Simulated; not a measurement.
# Rb4O6Pb4, PBE: a self-consistent calculation at fixed positions

Program: an electronic-structure code (development build), plane waves with its own PAW datasets. The cell is a known structure type with other elements put in, at an estimated volume. It was generated, and needn't be a real material.

## Input

Lengths are in Å, energies in eV and positions fractional. Keys for the starting density, mixing and convergence are left out.

```yaml
crystal:
  lattice:
    - [-4.331857, 4.331857, 4.331857]
    - [4.331857, -4.331857, 4.331857]
    - [4.331857, 4.331857, -4.331857]
  atoms:
    - { symbol: Rb, position: [0.0464, 0.0464, 0.0464] }
    - { symbol: Rb, position: [0.5, 0.0, 0.4536] }
    - { symbol: Rb, position: [0.4536, 0.5, 0.0] }
    - { symbol: Rb, position: [0.0, 0.4536, 0.5] }
    - { symbol: O, position: [0.25, 0.5387, 0.2887] }
    - { symbol: O, position: [0.75, 0.9613, 0.2113] }
    - { symbol: O, position: [0.2887, 0.25, 0.5387] }
    - { symbol: O, position: [0.2113, 0.75, 0.9613] }
    - { symbol: O, position: [0.5387, 0.2887, 0.25] }
    - { symbol: O, position: [0.9613, 0.2113, 0.75] }
    - { symbol: Pb, position: [0.5124, 0.5124, 0.5124] }
    - { symbol: Pb, position: [0.5, 0.0, 0.9876] }
    - { symbol: Pb, position: [0.9876, 0.5, 0.0] }
    - { symbol: Pb, position: [0.0, 0.9876, 0.5] }
kpoints:
  mp_grid: { grid: [3, 3, 3], shift: [0.5, 0.5, 0.5] }
magnetization:
  spin_polarized: false
scf:
  occupations: { method: fermi_dirac }
  lower_state_search: "off"
hamiltonian:
  pseudopotentials: { kind: paw }
  xc: pbe
basis:
  ecutwfc: 420
```

## Result

- Free energy: -64101.6932 eV per cell, -4578.6924 eV per atom (its zero depends on the PAW datasets)
- Energy extrapolated to zero smearing: -64101.6932 eV per cell
- Valence electrons: 128
- k-points at the start of the run: 4
- Spin: not polarised

Electrons near each atom are the smooth valence density's integral over a sphere (radii in Å: Rb 1.40, O 0.95, Pb 1.40). The spheres may overlap, only waves up to 11 Å⁻¹ are summed, and the values aren't ionic charges.

| Atom | Electrons |
|---|---|
| Rb 1 | 7.51 |
| Rb 2 | 7.51 |
| Rb 3 | 7.51 |
| Rb 4 | 7.51 |
| O 5 | 5.59 |
| O 6 | 5.59 |
| O 7 | 5.59 |
| O 8 | 5.59 |
| O 9 | 5.59 |
| O 10 | 5.59 |
| Pb 11 | 12.02 |
| Pb 12 | 12.02 |
| Pb 13 | 12.02 |
| Pb 14 | 12.02 |

Long-wave Fourier components of the smooth valence density, as its integral over the cell times exp(-iG·r), in electrons:

| h k l | d, Å | Re | Im |
|---|---|---|---|
| 0 0 1 | 6.126 | 0.00 | -10.7 |
| 0 1 0 | 6.126 | 0.00 | -10.7 |
| 0 1 -1 | 6.126 | 0.00 | 10.7 |
| 1 0 0 | 6.126 | 0.00 | -10.7 |
| 1 0 -1 | 6.126 | 0.00 | -10.7 |
| 1 -1 0 | 6.126 | 0.00 | 10.7 |
| 1 1 -1 | 4.332 | -26.2 | 0.00 |
| 1 -1 1 | 4.332 | -26.2 | 0.00 |
| 1 -1 -1 | 4.332 | -26.2 | 0.00 |
| 2 -1 -1 | 3.537 | -3.68 | 7.96 |
| 0 1 1 | 3.537 | 3.68 | 7.96 |
| 0 1 -2 | 3.537 | 3.68 | 7.96 |
| 1 0 1 | 3.537 | 3.68 | 7.96 |
| 1 0 -2 | 3.537 | -3.68 | -7.96 |

This state isn't known to be the ground state.
